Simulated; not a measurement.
# Na4Au8, PBE: a self-consistent calculation at fixed positions

Program: an electronic-structure code (development build), plane waves with its own PAW datasets. The cell is strained, with displaced atoms. It was generated, and needn't be a real material.

## Input

Lengths are in Å, energies in eV and positions fractional. Keys for the starting density, mixing and convergence are left out.

```yaml
crystal:
  lattice:
    - [-3.823654, -0.128456, 3.896554]
    - [3.820205, -0.142686, 3.893105]
    - [-0.01423, 7.922631, -0.271142]
  atoms:
    - { symbol: Na, position: [0.998251, 0.970351, 0.006742] }
    - { symbol: Na, position: [0.474021, 0.507333, 0.481062] }
    - { symbol: Na, position: [0.023699, 0.531801, 0.254881] }
    - { symbol: Na, position: [0.501874, 0.989829, 0.737312] }
    - { symbol: Au, position: [0.978623, 0.258319, 0.646296] }
    - { symbol: Au, position: [0.524449, 0.752875, 0.132773] }
    - { symbol: Au, position: [0.253211, 0.488145, 0.883313] }
    - { symbol: Au, position: [0.738227, 0.999005, 0.375094] }
    - { symbol: Au, position: [0.252445, 0.023836, 0.40418] }
    - { symbol: Au, position: [0.749951, 0.500684, 0.862327] }
    - { symbol: Au, position: [0.003824, 0.740415, 0.612461] }
    - { symbol: Au, position: [0.480524, 0.224279, 0.125882] }
kpoints:
  mp_grid: { grid: [4, 4, 3], shift: [0.0, 0.5, 0.0] }
magnetization:
  spin_polarized: false
scf:
  occupations: { method: fermi_dirac }
  lower_state_search: "off"
hamiltonian:
  pseudopotentials: { kind: paw }
  xc: pbe
basis:
  ecutwfc: 420
```

## Result

- Free energy: -111143.5015 eV per cell, -9261.9585 eV per atom (its zero depends on the PAW datasets)
- Energy extrapolated to zero smearing: -111143.4509 eV per cell
- Valence electrons: 188
- k-points at the start of the run: 24
- Spin: not polarised

Electrons near each atom are the smooth valence density's integral over a sphere (radii in Å: Na 1.40, Au 1.40). The spheres may overlap, only waves up to 11 Å⁻¹ are summed, and the values aren't ionic charges.

| Atom | Electrons |
|---|---|
| Na 1 | 8.31 |
| Na 2 | 8.34 |
| Na 3 | 8.32 |
| Na 4 | 8.33 |
| Au 5 | 18.06 |
| Au 6 | 17.99 |
| Au 7 | 17.95 |
| Au 8 | 18.01 |
| Au 9 | 17.92 |
| Au 10 | 17.97 |
| Au 11 | 17.92 |
| Au 12 | 17.93 |

Long-wave Fourier components of the smooth valence density, as its integral over the cell times exp(-iG·r), in electrons:

| h k l | d, Å | Re | Im |
|---|---|---|---|
| 0 0 1 | 7.908 | -3.21 | 1.27 |
| 1 0 0 | 5.454 | -1.64 | -0.05 |
| 0 1 0 | 5.448 | 0.95 | 0.66 |
| 0 1 -1 | 4.597 | -30.2 | 28.0 |
| 1 0 -1 | 4.589 | -23.7 | -29.1 |
| 1 0 1 | 4.397 | -26.4 | 30.4 |
| 0 1 1 | 4.383 | -22.7 | -28.7 |
| 0 0 2 | 3.954 | 1.18 | -0.10 |
| 1 1 0 | 3.888 | -9.75 | 4.21 |
| 1 -1 0 | 3.822 | -0.34 | 0.09 |
| 1 1 -1 | 3.588 | -9.22 | -3.60 |
| 1 -1 1 | 3.446 | 5.07 | -2.59 |
| 1 -1 -1 | 3.436 | 3.24 | 5.78 |
| 1 1 1 | 3.397 | 5.53 | 5.96 |

This state isn't known to be the ground state.
